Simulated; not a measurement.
# Mn4Bi4, a composed functional: a self-consistent calculation at fixed positions

Program: an electronic-structure code (development build), plane waves with its own PAW datasets. The cell is strained, with displaced atoms. It was generated, and needn't be a real material.

## Input

Lengths are in Å, energies in eV and positions fractional. Keys for the starting density, mixing and convergence are left out.

```yaml
crystal:
  lattice:
    - [6.640932, 3.787314, 0.055337]
    - [-2.205639, 3.773449, -0.06912]
    - [0.088567, -0.06246, 6.132994]
  atoms:
    - { symbol: Mn, position: [0.994718, 0.031656, 0.046316] }
    - { symbol: Mn, position: [0.513001, 0.502477, 0.964461] }
    - { symbol: Mn, position: [0.980619, 0.04209, 0.483992] }
    - { symbol: Mn, position: [0.532325, 0.523336, 0.468022] }
    - { symbol: Bi, position: [0.150913, 0.462095, 0.233037] }
    - { symbol: Bi, position: [0.697134, 0.961328, 0.287523] }
    - { symbol: Bi, position: [0.355903, 0.985086, 0.772849] }
    - { symbol: Bi, position: [0.826439, 0.48606, 0.766784] }
kpoints:
  mp_grid: { grid: [3, 4, 3], shift: [0.0, 0.5, 0.0] }
magnetization:
  spin_polarized: false
scf:
  occupations: { method: fermi_dirac }
  lower_state_search: "off"
hamiltonian:
  pseudopotentials: { kind: paw }
  xc: { exchange: rpbe, correlation: vwn5 }
basis:
  ecutwfc: 420
```

## Result

- Free energy: -65758.8670 eV per cell, -8219.8584 eV per atom (its zero depends on the PAW datasets)
- Energy extrapolated to zero smearing: -65758.4768 eV per cell
- Valence electrons: 120
- k-points at the start of the run: 18
- Spin: not polarised

Electrons near each atom are the smooth valence density's integral over a sphere (radii in Å: Mn 1.40, Bi 1.40). The spheres may overlap, only waves up to 11 Å⁻¹ are summed, and the values aren't ionic charges.

| Atom | Electrons |
|---|---|
| Mn 1 | 14.36 |
| Mn 2 | 14.22 |
| Mn 3 | 14.31 |
| Mn 4 | 14.19 |
| Bi 5 | 12.92 |
| Bi 6 | 13.02 |
| Bi 7 | 12.85 |
| Bi 8 | 12.90 |

Long-wave Fourier components of the smooth valence density, as the integral over the cell of the density times exp(-iG·r), in electrons:

| h k l | d, Å | Re | Im |
|---|---|---|---|
| 1 0 0 | 7.644 | 1.58 | 9.27 |
| 0 0 1 | 6.130 | 0.96 | -4.77 |
| 1 0 1 | 4.816 | 1.23 | -16.5 |
| 1 0 -1 | 4.749 | -0.09 | 3.64 |
| 0 1 0 | 4.369 | -0.56 | -3.60 |
| 2 0 0 | 3.822 | 26.9 | -0.73 |
| 1 -1 0 | 3.810 | 29.4 | 9.30 |
| 1 1 0 | 3.776 | 24.3 | -11.5 |
| 0 1 -1 | 3.612 | -2.33 | 3.18 |
| 0 1 1 | 3.506 | -3.72 | -5.94 |
| 1 -1 1 | 3.288 | 29.7 | -15.1 |
| 2 0 1 | 3.264 | -27.5 | 1.41 |
| 1 1 -1 | 3.245 | -26.8 | 0.26 |
| 2 0 -1 | 3.223 | 29.3 | 4.32 |

This state isn't known to be the ground state. Spin polarisation was switched off, and a magnetic state may lie much lower.
